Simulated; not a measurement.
# Zn2CaHg2, PBE0 with spin-orbit coupling: a self-consistent calculation at fixed positions

Program: an electronic-structure code (development build), plane waves with its own PAW datasets. The cell is a known structure type with other elements put in, at an estimated volume. It was generated, and needn't be a real material.

## Input

Lengths are in Å, energies in eV and positions fractional. Keys for the starting density, mixing and convergence are left out.

```yaml
crystal:
  lattice:
    - [4.350333, 0.0, 0.0]
    - [-2.175167, 3.7675, 0.0]
    - [0.0, 0.0, 7.311616]
  atoms:
    - { symbol: Zn, position: [0.3333, 0.6667, 0.6307] }
    - { symbol: Zn, position: [0.6667, 0.3333, 0.3693] }
    - { symbol: Ca, position: [0.0, 0.0, 0.0] }
    - { symbol: Hg, position: [0.3333, 0.6667, 0.2571] }
    - { symbol: Hg, position: [0.6667, 0.3333, 0.7429] }
kpoints:
  mp_grid: { grid: [3, 3, 2], shift: [0, 0, 0] }
magnetization:
  noncollinear: true
  spin_orbit: true
scf:
  occupations: { method: cold, width: 0.3 }
hamiltonian:
  pseudopotentials: { kind: paw_fr }
  xc: pbe0
basis:
  ecutwfc: 420
```

## Result

The hybrid ran on the mesh above. Its free energy and density were then corrected to a 5×5×3 mesh, by adding the change that a PBE run showed between the two meshes.

- Free energy: -36113.5139 eV per cell, -7222.7028 eV per atom (its zero depends on the PAW datasets)
- Valence electrons: 74
- k-points at the start of the run: 8
- Spin: spinor wavefunctions, with every site's spin moment under 0.01 μB

Electrons near each atom are the smooth valence density's integral over a sphere (radii in Å: Zn 1.40, Ca 1.40, Hg 1.40). The spheres may overlap, only waves up to 11 Å⁻¹ are summed, and the values aren't ionic charges.

| Atom | Electrons |
|---|---|
| Zn 1 | 11.20 |
| Zn 2 | 11.20 |
| Ca 3 | 8.35 |
| Hg 4 | 18.72 |
| Hg 5 | 18.72 |

Long-wave Fourier components of the smooth valence density, as its integral over the cell times exp(-iG·r), in electrons:

| h k l | d, Å | Re | Im |
|---|---|---|---|
| 0 0 1 | 7.312 | -8.11 | 0.00 |
| 0 1 0 | 3.768 | -17.5 | 0.00 |
| 1 0 0 | 3.768 | -17.5 | 0.00 |
| 1 -1 0 | 3.768 | -17.5 | 0.00 |
| 0 0 2 | 3.656 | -23.6 | 0.00 |
| 0 1 1 | 3.349 | 24.8 | 0.00 |
| 0 1 -1 | 3.349 | 0.45 | 0.00 |
| 1 0 1 | 3.349 | 0.45 | 0.00 |
| 1 0 -1 | 3.349 | 24.8 | 0.00 |
| 1 -1 1 | 3.349 | 24.8 | 0.00 |
| 1 -1 -1 | 3.349 | 0.47 | 0.00 |
| 0 1 2 | 2.624 | 28.3 | 0.00 |
| 0 1 -2 | 2.624 | 4.67 | 0.00 |
| 1 0 2 | 2.624 | 4.67 | 0.00 |

This state isn't known to be the ground state.
